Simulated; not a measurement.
# SiMg2, LDA: a self-consistent calculation at fixed positions

Program: an electronic-structure code (development build), plane waves with its own PAW datasets. The cell is a known structure type with other elements put in, at an estimated volume. It was generated, and needn't be a real material.

## Input

Lengths are in Å, energies in eV and positions fractional. Keys for the starting density, mixing and convergence are left out.

```yaml
crystal:
  lattice:
    - [0.0, 3.156972, 3.156972]
    - [3.156972, 0.0, 3.156972]
    - [3.156972, 3.156972, 0.0]
  atoms:
    - { symbol: Si, position: [0.0, 0.0, 0.0] }
    - { symbol: Mg, position: [0.25, 0.25, 0.25] }
    - { symbol: Mg, position: [0.75, 0.75, 0.75] }
kpoints:
  mp_grid: { grid: [5, 5, 5], shift: [0.0, 0.0, 0.0] }
magnetization:
  spin_polarized: false
scf:
  occupations: { method: fermi_dirac }
  lower_state_search: "off"
hamiltonian:
  pseudopotentials: { kind: paw }
  xc: lda
basis:
  ecutwfc: 420
```

## Result

- Free energy: -4412.3071 eV per cell, -1470.7690 eV per atom (its zero depends on the PAW datasets)
- Energy extrapolated to zero smearing: -4412.3017 eV per cell
- Valence electrons: 24
- k-points at the start of the run: 10
- Spin: not polarised

Electrons near each atom are the smooth valence density's integral over a sphere (radii in Å: Si 1.40, Mg 1.40). The spheres may overlap, only waves up to 11 Å⁻¹ are summed, and the values aren't ionic charges.

| Atom | Electrons |
|---|---|
| Si 1 | 3.38 |
| Mg 2 | 9.01 |
| Mg 3 | 9.01 |

Long-wave Fourier components of the smooth valence density, as its integral over the cell times exp(-iG·r), in electrons:

| h k l | d, Å | Re | Im |
|---|---|---|---|
| 0 1 0 | 3.645 | 1.81 | 0.00 |
| 1 0 0 | 3.645 | 1.81 | 0.00 |
| 1 1 1 | 3.645 | 1.81 | 0.00 |
| 0 0 1 | 3.645 | 1.81 | 0.00 |
| 1 1 0 | 3.157 | -13.2 | 0.00 |
| 0 1 1 | 3.157 | -13.2 | 0.00 |
| 1 0 1 | 3.157 | -13.2 | 0.00 |
| 1 -1 0 | 2.232 | 12.4 | 0.00 |
| 0 1 -1 | 2.232 | 12.4 | 0.00 |
| 1 0 -1 | 2.232 | 12.4 | 0.00 |
| 1 2 1 | 2.232 | 12.4 | 0.00 |
| 2 1 1 | 2.232 | 12.4 | 0.00 |
| 1 1 2 | 2.232 | 12.4 | 0.00 |
| 0 2 1 | 1.904 | -0.14 | 0.00 |

This state isn't known to be the ground state.
